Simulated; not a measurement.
# O14As4Mg4, r2SCAN: a self-consistent calculation at fixed positions

Program: an electronic-structure code (development build), plane waves with its own PAW datasets. The cell is disordered. It was generated, and needn't be a real material. It carries a charge of +1 e.

## Input

Lengths are in Å, energies in eV and positions fractional. Keys for the starting density, mixing and convergence are left out.

```yaml
crystal:
  lattice:
    - [5.962694, 1.718164, 0.708479]
    - [0.521196, 7.319222, 0.630884]
    - [-1.268752, -0.650234, 6.672219]
  atoms:
    - { symbol: O, position: [0.59347, 0.283233, 0.526312] }
    - { symbol: O, position: [0.737903, 0.732059, 0.552439] }
    - { symbol: O, position: [0.208063, 0.964154, 0.638905] }
    - { symbol: O, position: [0.818846, 0.885781, 0.762325] }
    - { symbol: O, position: [0.640793, 0.488018, 0.079657] }
    - { symbol: O, position: [0.948009, 0.066297, 0.317033] }
    - { symbol: O, position: [0.755623, 0.818797, 0.296193] }
    - { symbol: O, position: [0.746016, 0.436787, 0.400819] }
    - { symbol: As, position: [0.052605, 0.977883, 0.999539] }
    - { symbol: As, position: [0.01427, 0.650476, 0.092323] }
    - { symbol: As, position: [0.025718, 0.308634, 0.171906] }
    - { symbol: As, position: [0.472624, 0.120209, 0.263128] }
    - { symbol: O, position: [0.895899, 0.115691, 0.702071] }
    - { symbol: O, position: [0.471174, 0.768502, 0.311813] }
    - { symbol: O, position: [0.256105, 0.388806, 0.473186] }
    - { symbol: O, position: [0.503074, 0.996055, 0.618931] }
    - { symbol: O, position: [0.776055, 0.995172, 0.499952] }
    - { symbol: O, position: [0.056838, 0.220402, 0.516539] }
    - { symbol: Mg, position: [0.531234, 0.828659, 0.956452] }
    - { symbol: Mg, position: [0.850871, 0.452112, 0.775241] }
    - { symbol: Mg, position: [0.215029, 0.638562, 0.733222] }
    - { symbol: Mg, position: [0.534808, 0.236272, 0.878097] }
kpoints:
  mp_grid: { grid: [3, 3, 3], shift: [0.5, 0.5, 0.0] }
magnetization:
  spin_polarized: false
scf:
  occupations: { method: gaussian, width: 0.0868 }
  lower_state_search: "off"
hamiltonian:
  pseudopotentials: { kind: paw }
  xc: r2scan
total_charge: 1
basis:
  ecutwfc: 500
```

## Result

- Free energy: -35074.3959 eV per cell, -1594.2907 eV per atom (its zero depends on the PAW datasets)
- Energy extrapolated to zero smearing: -35074.3716 eV per cell
- Valence electrons: 183
- k-points at the start of the run: 14
- Spin: not polarised

Electrons near each atom are the smooth valence density's integral over a sphere (radii in Å: O 0.95, As 1.40, Mg 1.40). The spheres may overlap, only waves up to 11 Å⁻¹ are summed, and the values aren't ionic charges.

| Atom | Electrons |
|---|---|
| O 1 | 5.28 |
| O 2 | 5.27 |
| O 3 | 5.28 |
| O 4 | 5.41 |
| O 5 | 5.37 |
| O 6 | 5.33 |
| O 7 | 5.34 |
| O 8 | 5.22 |
| As 9 | 13.81 |
| As 10 | 13.83 |
| As 11 | 13.78 |
| As 12 | 13.54 |
| O 13 | 5.39 |
| O 14 | 5.22 |
| O 15 | 5.31 |
| O 16 | 5.30 |
| O 17 | 5.29 |
| O 18 | 5.23 |
| Mg 19 | 8.70 |
| Mg 20 | 8.69 |
| Mg 21 | 8.62 |
| Mg 22 | 8.65 |

Long-wave Fourier components of the smooth valence density, as the integral over the cell of the density times exp(-iG·r), in electrons:

| h k l | d, Å | Re | Im |
|---|---|---|---|
| 0 1 0 | 6.897 | 18.5 | -7.47 |
| 0 0 1 | 6.793 | 3.40 | -6.82 |
| 1 0 0 | 5.825 | 15.3 | 17.9 |
| 1 1 0 | 5.499 | -10.1 | -0.26 |
| 0 1 1 | 4.862 | -14.3 | 14.8 |
| 0 1 -1 | 4.818 | 3.89 | 11.7 |
| 1 0 -1 | 4.633 | 14.6 | -5.30 |
| 1 1 -1 | 4.447 | 12.5 | -20.2 |
| 1 0 1 | 4.237 | 12.4 | -7.49 |
| 1 1 1 | 4.120 | -2.14 | 15.0 |
| 1 -1 0 | 3.837 | -5.77 | -1.79 |
| 1 2 0 | 3.564 | 0.62 | -0.31 |
| 0 2 0 | 3.448 | -0.84 | 2.57 |
| 1 -1 -1 | 3.437 | -7.67 | -8.83 |

This state isn't known to be the ground state.
